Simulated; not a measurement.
# Ge2Ce2S8Li4, PBE: a self-consistent calculation at fixed positions

Program: an electronic-structure code (development build), plane waves with its own PAW datasets. The cell is a known structure type with other elements put in, at an estimated volume. It was generated, and needn't be a real material.

## Input

Lengths are in Å, energies in eV and positions fractional. Keys for the starting density, mixing and convergence are left out.

```yaml
crystal:
  lattice:
    - [6.553947, 0.0, 0.0]
    - [0.0, 6.883068, 0.0]
    - [-0.100909, 0.0, 8.25907]
  atoms:
    - { symbol: Ge, position: [0.8108, 0.3221, 0.0222] }
    - { symbol: Ge, position: [0.3108, 0.6779, 0.5222] }
    - { symbol: Ce, position: [0.3098, 0.1776, 0.7667] }
    - { symbol: Ce, position: [0.8098, 0.8224, 0.2667] }
    - { symbol: S, position: [0.1709, 0.3152, 0.0132] }
    - { symbol: S, position: [0.6709, 0.6848, 0.5132] }
    - { symbol: S, position: [0.6824, 0.1812, 0.7831] }
    - { symbol: S, position: [0.1824, 0.8188, 0.2831] }
    - { symbol: S, position: [0.6945, 0.648, 0.0291] }
    - { symbol: S, position: [0.1945, 0.352, 0.5291] }
    - { symbol: S, position: [0.6965, 0.1572, 0.2561] }
    - { symbol: S, position: [0.1965, 0.8428, 0.7561] }
    - { symbol: Li, position: [0.307, 0.173, 0.287] }
    - { symbol: Li, position: [0.807, 0.827, 0.787] }
    - { symbol: Li, position: [0.314, 0.672, 0.995] }
    - { symbol: Li, position: [0.814, 0.328, 0.495] }
kpoints:
  mp_grid: { grid: [3, 3, 2], shift: [0.5, 0.5, 0.0] }
magnetization:
  spin_polarized: false
scf:
  occupations: { method: fermi_dirac }
  lower_state_search: "off"
hamiltonian:
  pseudopotentials: { kind: paw }
  xc: pbe
basis:
  ecutwfc: 420
```

## Result

- Free energy: -29791.0349 eV per cell, -1861.9397 eV per atom (its zero depends on the PAW datasets)
- Energy extrapolated to zero smearing: -29790.9066 eV per cell
- Valence electrons: 112
- k-points at the start of the run: 8
- Spin: not polarised

Electrons near each atom are the smooth valence density's integral over a sphere (radii in Å: Ge 1.40, Ce 1.40, S 1.32, Li 1.40). The spheres may overlap, only waves up to 11 Å⁻¹ are summed, and the values aren't ionic charges.

| Atom | Electrons |
|---|---|
| Ge 1 | 12.96 |
| Ge 2 | 12.96 |
| Ce 3 | 9.79 |
| Ce 4 | 9.79 |
| S 5 | 5.49 |
| S 6 | 5.49 |
| S 7 | 5.48 |
| S 8 | 5.48 |
| S 9 | 5.52 |
| S 10 | 5.52 |
| S 11 | 5.52 |
| S 12 | 5.52 |
| Li 13 | 2.62 |
| Li 14 | 2.62 |
| Li 15 | 2.62 |
| Li 16 | 2.62 |

Long-wave Fourier components of the smooth valence density, as its integral over the cell times exp(-iG·r), in electrons:

| h k l | d, Å | Re | Im |
|---|---|---|---|
| 0 1 0 | 6.883 | -2.92 | 0.00 |
| 0 1 1 | 5.288 | 9.10 | -20.5 |
| 0 1 -1 | 5.288 | -9.10 | -20.5 |
| 1 0 -1 | 5.165 | -8.46 | 25.1 |
| 1 0 1 | 5.103 | 23.0 | 12.6 |
| 1 1 0 | 4.746 | 6.63 | -3.32 |
| 1 -1 0 | 4.746 | -6.63 | 3.32 |
| 1 1 -1 | 4.131 | -6.21 | -7.25 |
| 1 -1 -1 | 4.131 | -6.21 | -7.25 |
| 0 0 2 | 4.130 | 8.11 | -1.31 |
| 1 1 1 | 4.099 | 0.11 | -9.50 |
| 1 -1 1 | 4.099 | 0.11 | -9.50 |
| 0 1 2 | 3.541 | -30.3 | 7.71 |
| 0 1 -2 | 3.541 | -30.3 | -7.71 |

This state isn't known to be the ground state.
